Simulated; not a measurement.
# Ba2IrO3, HSE06: a self-consistent calculation at fixed positions

Program: an electronic-structure code (development build), plane waves with its own PAW datasets. The cell is a known structure type with other elements put in, then strained and with its atoms displaced. It was generated, and needn't be a real material.

## Input

Lengths are in Å, energies in eV and positions fractional. Keys for the starting density, mixing and convergence are left out.

```yaml
crystal:
  lattice:
    - [-0.001965, -0.000465, 3.872077]
    - [0.002636, -4.121672, 0.000494]
    - [6.731897, 2.056761, -1.9397]
  atoms:
    - { symbol: Ba, position: [0.389113, 0.33992, 0.725414] }
    - { symbol: Ba, position: [0.634187, 0.639993, 0.275223] }
    - { symbol: Ir, position: [0.008245, 0.008165, 0.006654], spin: 1.0 }
    - { symbol: O, position: [0.983665, 0.510606, 0.990804] }
    - { symbol: O, position: [0.170896, 0.186282, 0.290698] }
    - { symbol: O, position: [0.853806, 0.874147, 0.708419] }
kpoints:
  mp_grid: { grid: [5, 5, 3], shift: [0, 0, 0] }
magnetization:
  spin_polarized: true
scf:
  occupations: { method: fermi_dirac }
hamiltonian:
  pseudopotentials: { kind: paw }
  xc: hse06
basis:
  ecutwfc: 420
```

## Result

- Free energy: -25550.8864 eV per cell, -4258.4811 eV per atom (its zero depends on the PAW datasets)
- Energy extrapolated to zero smearing: -25550.8861 eV per cell
- Valence electrons: 55
- k-points at the start of the run: 38
- Spin: collinear
- Total spin moment of the cell: about 1.0 μB

Electrons near each atom are the smooth valence density's integral over a sphere (radii in Å: Ba 1.40, Ir 1.40, O 0.95). The spheres may overlap, only waves up to 11 Å⁻¹ are summed, and the values aren't ionic charges. The spin moments are the program's own, from other spheres that don't overlap.

| Atom | Electrons | Spin moment, μB |
|---|---|---|
| Ba 1 | 7.42 | 0.00 |
| Ba 2 | 7.41 | 0.00 |
| Ir 3 | 16.30 | 0.48 |
| O 4 | 5.76 | 0.04 |
| O 5 | 5.72 | 0.12 |
| O 6 | 5.68 | 0.09 |

Long-wave Fourier components of the smooth valence density, as its integral over the cell times exp(-iG·r), in electrons:

| h k l | d, Å | Re | Im |
|---|---|---|---|
| 0 0 1 | 6.732 | 15.5 | -0.26 |
| 0 1 0 | 3.943 | 6.79 | -1.77 |
| 0 1 -1 | 3.940 | 6.68 | -1.27 |
| 1 0 -1 | 3.722 | 18.0 | -0.06 |
| 1 0 0 | 3.720 | 15.2 | 0.00 |
| 0 0 2 | 3.366 | -0.74 | -0.42 |
| 0 1 1 | 3.038 | 3.24 | 1.09 |
| 0 1 -2 | 3.034 | 3.20 | 3.15 |
| 1 0 -2 | 2.933 | 11.9 | 0.51 |
| 1 0 1 | 2.930 | 10.6 | 0.07 |
| 1 1 -1 | 2.822 | 19.4 | -2.86 |
| 1 -1 0 | 2.822 | 19.5 | -0.58 |
| 1 -1 -1 | 2.604 | 0.60 | -0.12 |
| 1 1 0 | 2.603 | 0.37 | -0.14 |

This state isn't known to be the ground state.
